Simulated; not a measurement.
# Y3Ag3Mg3, r2SCAN: a self-consistent calculation at fixed positions

Program: an electronic-structure code (development build), plane waves with its own PAW datasets. The cell is strained, with displaced atoms. It was generated, and needn't be a real material.

## Input

Lengths are in Å, energies in eV and positions fractional. Keys for the starting density, mixing and convergence are left out.

```yaml
crystal:
  lattice:
    - [3.843512, 6.627043, -0.012209]
    - [-3.851757, 6.631804, -0.010799]
    - [-0.000761, -0.007175, 4.143059]
  atoms:
    - { symbol: "Y", position: [0.613599, 0.374905, 0.525412] }
    - { symbol: "Y", position: [0.447372, 0.966623, 0.499058] }
    - { symbol: "Y", position: [0.006676, 0.576049, 0.462523] }
    - { symbol: Ag, position: [0.324583, 0.334155, 0.039382] }
    - { symbol: Ag, position: [0.652669, 0.663913, 0.977552] }
    - { symbol: Ag, position: [0.017003, 0.97209, 0.508385] }
    - { symbol: Mg, position: [0.274861, 0.737201, 0.986427] }
    - { symbol: Mg, position: [0.777078, 0.991151, 0.982936] }
    - { symbol: Mg, position: [0.002461, 0.252413, 0.9593] }
kpoints:
  mp_grid: { grid: [3, 3, 4], shift: [0.5, 0.5, 0.5] }
magnetization:
  spin_polarized: false
scf:
  occupations: { method: fermi_dirac, width: 0.09 }
  lower_state_search: "off"
hamiltonian:
  pseudopotentials: { kind: paw }
  xc: r2scan
basis:
  ecutwfc: 500
```

## Result

- Free energy: -40172.3488 eV per cell, -4463.5943 eV per atom (its zero depends on the PAW datasets)
- Energy extrapolated to zero smearing: -40172.2401 eV per cell
- Valence electrons: 120
- k-points at the start of the run: 18
- Spin: not polarised

Electrons near each atom are the smooth valence density's integral over a sphere (radii in Å: Y 1.40, Ag 1.40, Mg 1.40). The spheres may overlap, only waves up to 11 Å⁻¹ are summed, and the values aren't ionic charges.

| Atom | Electrons |
|---|---|
| Y 1 | 8.76 |
| Y 2 | 8.76 |
| Y 3 | 8.76 |
| Ag 4 | 18.18 |
| Ag 5 | 18.24 |
| Ag 6 | 18.21 |
| Mg 7 | 9.01 |
| Mg 8 | 9.01 |
| Mg 9 | 8.97 |

Long-wave Fourier components of the smooth valence density, as its integral over the cell times exp(-iG·r), in electrons:

| h k l | d, Å | Re | Im |
|---|---|---|---|
| 0 1 0 | 6.659 | 1.98 | 3.05 |
| 1 0 0 | 6.652 | 2.27 | -0.66 |
| 1 1 0 | 6.629 | 4.04 | -0.34 |
| 0 0 1 | 4.143 | 17.7 | 2.26 |
| 1 -1 0 | 3.848 | 25.4 | 5.08 |
| 1 2 0 | 3.834 | 30.5 | 7.03 |
| 2 1 0 | 3.830 | 27.3 | 3.06 |
| 0 1 -1 | 3.520 | -15.2 | -4.14 |
| 1 0 -1 | 3.520 | -10.7 | -2.14 |
| 1 1 -1 | 3.519 | -20.9 | -7.61 |
| 0 1 1 | 3.515 | -19.6 | 1.33 |
| 1 0 1 | 3.514 | -21.6 | -0.12 |
| 1 1 1 | 3.508 | -7.97 | 1.86 |
| 0 2 0 | 3.330 | 0.90 | 7.80 |

This state isn't known to be the ground state.
